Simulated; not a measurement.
# Si, r2SCAN: a self-consistent calculation at fixed positions

Program: an electronic-structure code (development build), plane waves with its own PAW datasets. The system is an isolated atom, molecule or cluster in a periodic box.

## Input

Lengths are in Å, energies in eV and positions fractional. Keys for the starting density, mixing and convergence are left out.

```yaml
crystal:
  lattice:
    - [10.969002, 0.0, 0.0]
    - [0.0, 10.258805, 0.0]
    - [0.0, 0.0, 9.967856]
  atoms:
    - { symbol: Si, position: [0.868349, 0.441475, 0.76205] }
kpoints:
  mp_grid: { grid: [1, 1, 1], shift: [0.0, 0.0, 0.0] }
magnetization:
  spin_polarized: false
scf:
  occupations: { method: fermi_dirac, width: 0.0229 }
  lower_state_search: "off"
hamiltonian:
  pseudopotentials: { kind: paw }
  xc: r2scan
basis:
  ecutwfc: 500
```

## Result

- Free energy: -633.2048 eV per cell, -633.2048 eV per atom (its zero depends on the PAW datasets)
- Energy extrapolated to zero smearing: -633.1610 eV per cell
- Valence electrons: 4
- k-points at the start of the run: 1
- Spin: not polarised

Electrons near each atom are the smooth valence density's integral over a sphere (radii in Å: Si 1.40). The spheres may overlap, only waves up to 11 Å⁻¹ are summed, and the values aren't ionic charges.

| Atom | Electrons |
|---|---|
| Si 1 | 2.53 |

Long-wave Fourier components of the smooth valence density, as its integral over the cell times exp(-iG·r), in electrons:

| h k l | d, Å | Re | Im |
|---|---|---|---|
| 1 0 0 | 10.969 | 2.42 | 2.63 |
| 0 1 0 | 10.259 | -3.28 | -1.27 |
| 0 0 1 | 9.968 | 0.26 | 3.48 |
| 1 1 0 | 7.493 | -1.16 | -2.93 |
| 1 -1 0 | 7.493 | -2.83 | -1.40 |
| 1 0 1 | 7.377 | -2.14 | 2.29 |
| 1 0 -1 | 7.377 | 2.46 | -1.94 |
| 0 1 1 | 7.149 | 0.89 | -2.95 |
| 0 1 -1 | 7.149 | -1.32 | 2.78 |
| 1 1 1 | 5.989 | 2.49 | -1.21 |
| 1 1 -1 | 5.989 | -2.64 | 0.82 |
| 1 -1 1 | 5.989 | 1.04 | -2.56 |
| 1 -1 -1 | 5.989 | -1.41 | 2.38 |
| 2 0 0 | 5.484 | -0.21 | 2.57 |

This state isn't known to be the ground state.
